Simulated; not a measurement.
# Se6Au2Cs2, a composed functional: a self-consistent calculation at fixed positions

Program: an electronic-structure code (development build), plane waves with its own PAW datasets. The cell is a crystal's, with a point defect. It was generated, and needn't be a real material.

## Input

Lengths are in Å, energies in eV and positions fractional. Keys for the starting density, mixing and convergence are left out.

```yaml
crystal:
  lattice:
    - [6.151279, 0.101616, -0.096605]
    - [2.967574, -7.087663, -0.131318]
    - [2.845002, -0.04006, -7.308997]
  atoms:
    - { symbol: Se, position: [0.601075, 0.845993, 0.743994] }
    - { symbol: Au, position: [0.421397, 0.158336, 0.258145] }
    - { symbol: Se, position: [0.221691, 0.56871, 0.727741] }
    - { symbol: Se, position: [0.783461, 0.328381, 0.214194] }
    - { symbol: Se, position: [0.864502, 0.814363, 0.91201] }
    - { symbol: Se, position: [0.377493, 0.807999, 0.561977] }
    - { symbol: Au, position: [0.217858, 0.173986, 0.032938] }
    - { symbol: Se, position: [0.672481, 0.181242, 0.447942] }
    - { symbol: Cs, position: [0.161099, 0.703231, 0.256452] }
    - { symbol: Cs, position: [0.891206, 0.269796, 0.725053] }
kpoints:
  mp_grid: { grid: [4, 3, 3], shift: [0.5, 0.0, 0.5] }
magnetization:
  spin_polarized: false
scf:
  occupations: { method: fermi_dirac }
  lower_state_search: "off"
hamiltonian:
  pseudopotentials: { kind: paw }
  xc: { exchange: { rpbe: 0.28, pbe: 0.72 }, correlation: vwn5 }
basis:
  ecutwfc: 420
```

## Result

- Free energy: -71026.5669 eV per cell, -7102.6567 eV per atom (its zero depends on the PAW datasets)
- Energy extrapolated to zero smearing: -71026.4738 eV per cell
- Valence electrons: 152
- k-points at the start of the run: 18
- Spin: not polarised

Electrons near each atom are the smooth valence density's integral over a sphere (radii in Å: Se 1.40, Au 1.40, Cs 1.40). The spheres may overlap, only waves up to 11 Å⁻¹ are summed, and the values aren't ionic charges.

| Atom | Electrons |
|---|---|
| Se 1 | 15.05 |
| Au 2 | 17.88 |
| Se 3 | 15.03 |
| Se 4 | 15.52 |
| Se 5 | 15.06 |
| Se 6 | 15.06 |
| Au 7 | 17.89 |
| Se 8 | 15.46 |
| Cs 9 | 6.71 |
| Cs 10 | 6.73 |

Long-wave Fourier components of the smooth valence density, as the integral over the cell of the density times exp(-iG·r), in electrons:

| h k l | d, Å | Re | Im |
|---|---|---|---|
| 0 0 1 | 7.262 | 0.26 | 2.70 |
| 0 1 0 | 7.134 | 19.8 | -10.7 |
| 1 0 0 | 5.360 | -16.3 | -3.48 |
| 1 0 1 | 5.273 | 27.9 | 1.88 |
| 1 1 0 | 5.220 | -10.6 | 7.72 |
| 1 1 1 | 5.204 | -28.5 | -9.16 |
| 0 1 1 | 5.152 | -47.9 | -10.2 |
| 0 1 -1 | 5.029 | 50.6 | -1.17 |
| 1 0 -1 | 3.738 | 21.2 | -8.65 |
| 1 -1 0 | 3.721 | -24.9 | 3.96 |
| 1 -1 1 | 3.668 | -0.45 | -3.18 |
| 1 1 -1 | 3.666 | -21.6 | 6.12 |
| 1 0 2 | 3.650 | -14.2 | 1.02 |
| 1 1 2 | 3.650 | -24.7 | -14.5 |

This state isn't known to be the ground state.
